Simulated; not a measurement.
# Au3N3B, a composed functional: a self-consistent calculation at fixed positions

Program: an electronic-structure code (development build), plane waves with its own PAW datasets. The cell is a known structure type with other elements put in, at an estimated volume. It was generated, and needn't be a real material.

## Input

Lengths are in Å, energies in eV and positions fractional. Keys for the starting density, mixing and convergence are left out.

```yaml
crystal:
  lattice:
    - [3.159083, 0.0, 0.0]
    - [0.0, 3.20024, 0.0]
    - [0.0, 0.0, 7.864262]
  atoms:
    - { symbol: Au, position: [0.0, 0.0, 0.0] }
    - { symbol: Au, position: [0.5, 0.5, 0.267] }
    - { symbol: Au, position: [0.5, 0.5, 0.733] }
    - { symbol: "N", position: [0.5, 0.5, 0.0] }
    - { symbol: "N", position: [0.0, 0.0, 0.3263] }
    - { symbol: "N", position: [0.0, 0.0, 0.6737] }
    - { symbol: B, position: [0.0, 0.0, 0.5] }
kpoints:
  mp_grid: { grid: [4, 4, 1], shift: [0, 0, 0] }
magnetization:
  spin_polarized: false
scf:
  occupations: { method: fermi_dirac, width: 0.1241 }
hamiltonian:
  pseudopotentials: { kind: paw }
  xc: { exchange: pbesol, correlation: pbesol, exx: { coeff: 0.11 } }
basis:
  ecutwfc: 420
```

## Result

The hybrid ran on the mesh above. Its free energy and density were then corrected to a 6×6×3 mesh, by adding the change that a PBEsol run showed between the two meshes.

- Free energy: -40355.1149 eV per cell, -5765.0164 eV per atom (its zero depends on the PAW datasets)
- Valence electrons: 75
- k-points at the start of the run: 9
- Spin: not polarised

Electrons near each atom are the smooth valence density's integral over a sphere (radii in Å: Au 1.40, N 1.02, B 1.15). The spheres may overlap, only waves up to 11 Å⁻¹ are summed, and the values aren't ionic charges.

| Atom | Electrons |
|---|---|
| Au 1 | 17.99 |
| Au 2 | 17.99 |
| Au 3 | 17.99 |
| N 4 | 4.82 |
| N 5 | 5.06 |
| N 6 | 5.06 |
| B 7 | 4.20 |

Long-wave Fourier components of the smooth valence density, as its integral over the cell times exp(-iG·r), in electrons:

| h k l | d, Å | Re | Im |
|---|---|---|---|
| 0 0 1 | 7.864 | 11.5 | 0.00 |
| 0 0 2 | 3.932 | -12.4 | 0.00 |
| 0 1 0 | 3.200 | -7.26 | 0.00 |
| 1 0 0 | 3.159 | -7.19 | 0.00 |
| 0 1 1 | 2.964 | 6.45 | 0.00 |
| 0 1 -1 | 2.964 | 6.45 | 0.00 |
| 1 0 1 | 2.931 | 6.40 | 0.00 |
| 1 0 -1 | 2.931 | 6.40 | 0.00 |
| 0 0 3 | 2.621 | 24.5 | 0.00 |
| 0 1 2 | 2.482 | 23.4 | 0.00 |
| 0 1 -2 | 2.482 | 23.4 | 0.00 |
| 1 0 2 | 2.463 | 23.2 | 0.00 |
| 1 0 -2 | 2.463 | 23.2 | 0.00 |
| 1 1 0 | 2.248 | 33.6 | 0.00 |

This state isn't known to be the ground state.
